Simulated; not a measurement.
# Tl6Y6Mg6, r2SCAN: a self-consistent calculation at fixed positions

Program: an electronic-structure code (development build), plane waves with its own PAW datasets. The cell is a crystal's, with a point defect. It was generated, and needn't be a real material.

## Input

Lengths are in Å, energies in eV and positions fractional. Keys for the starting density, mixing and convergence are left out.

```yaml
crystal:
  lattice:
    - [3.784463, 6.297102, -0.009749]
    - [-3.749503, 6.276918, 0.079363]
    - [-0.109203, 0.049253, 9.210126]
  atoms:
    - { symbol: Tl, position: [0.360288, 0.319081, 0.25456] }
    - { symbol: Tl, position: [0.329696, 0.34221, 0.73835] }
    - { symbol: Tl, position: [0.638496, 0.660761, 0.256049] }
    - { symbol: Tl, position: [0.667205, 0.698418, 0.762709] }
    - { symbol: "Y", position: [0.550348, 0.427174, 0.984264] }
    - { symbol: "Y", position: [0.592272, 0.43478, 0.498181] }
    - { symbol: "Y", position: [0.452692, 0.020037, 0.986434] }
    - { symbol: "Y", position: [0.445571, 0.964429, 0.522646] }
    - { symbol: "Y", position: [0.995397, 0.565659, 0.990461] }
    - { symbol: "Y", position: [0.976214, 0.606381, 0.493209] }
    - { symbol: Tl, position: [0.99608, 0.005183, 0.981836] }
    - { symbol: Mg, position: [0.963453, 0.028412, 0.512693] }
    - { symbol: Mg, position: [0.277634, 0.725556, 0.236047] }
    - { symbol: Mg, position: [0.230649, 0.768709, 0.758673] }
    - { symbol: Mg, position: [0.796465, 0.966337, 0.259968] }
    - { symbol: Mg, position: [0.782955, 0.954688, 0.770801] }
    - { symbol: Mg, position: [0.984839, 0.263359, 0.274287] }
    - { symbol: Tl, position: [0.954463, 0.258955, 0.738279] }
kpoints:
  mp_grid: { grid: [3, 3, 2], shift: [0.0, 0.0, 0.0] }
magnetization:
  spin_polarized: false
scf:
  occupations: { method: fermi_dirac }
  lower_state_search: "off"
hamiltonian:
  pseudopotentials: { kind: paw }
  xc: r2scan
basis:
  ecutwfc: 500
```

## Result

- Free energy: -103471.5219 eV per cell, -5748.4179 eV per atom (its zero depends on the PAW datasets)
- Energy extrapolated to zero smearing: -103471.4090 eV per cell
- Valence electrons: 204
- k-points at the start of the run: 10
- Spin: not polarised

Electrons near each atom are the smooth valence density's integral over a sphere (radii in Å: Tl 1.40, Y 1.40, Mg 1.40). The spheres may overlap, only waves up to 11 Å⁻¹ are summed, and the values aren't ionic charges.

| Atom | Electrons |
|---|---|
| Tl 1 | 11.51 |
| Tl 2 | 11.55 |
| Tl 3 | 11.65 |
| Tl 4 | 11.74 |
| Y 5 | 8.84 |
| Y 6 | 8.88 |
| Y 7 | 8.83 |
| Y 8 | 8.82 |
| Y 9 | 8.80 |
| Y 10 | 8.82 |
| Tl 11 | 11.54 |
| Mg 12 | 9.16 |
| Mg 13 | 9.09 |
| Mg 14 | 9.04 |
| Mg 15 | 8.97 |
| Mg 16 | 9.32 |
| Mg 17 | 8.96 |
| Tl 18 | 11.51 |

Long-wave Fourier components of the smooth valence density, as the integral over the cell of the density times exp(-iG·r), in electrons:

| h k l | d, Å | Re | Im |
|---|---|---|---|
| 0 0 1 | 9.208 | 1.39 | 7.92 |
| 1 0 0 | 6.478 | 3.00 | 9.54 |
| 0 1 0 | 6.446 | 1.54 | 3.32 |
| 1 1 0 | 6.287 | 5.20 | 0.68 |
| 0 1 1 | 5.346 | 1.97 | 7.18 |
| 1 0 -1 | 5.335 | 1.11 | -10.1 |
| 1 0 1 | 5.262 | -2.60 | 1.94 |
| 1 1 1 | 5.219 | 0.87 | 2.96 |
| 0 1 -1 | 5.217 | 2.59 | -5.03 |
| 1 1 -1 | 5.166 | 0.93 | 7.88 |
| 0 0 2 | 4.604 | -26.4 | 8.46 |
| 0 1 2 | 3.793 | 6.47 | -3.05 |
| 1 0 -2 | 3.779 | 11.9 | -0.47 |
| 1 -1 0 | 3.766 | 23.4 | 14.1 |

This state isn't known to be the ground state.
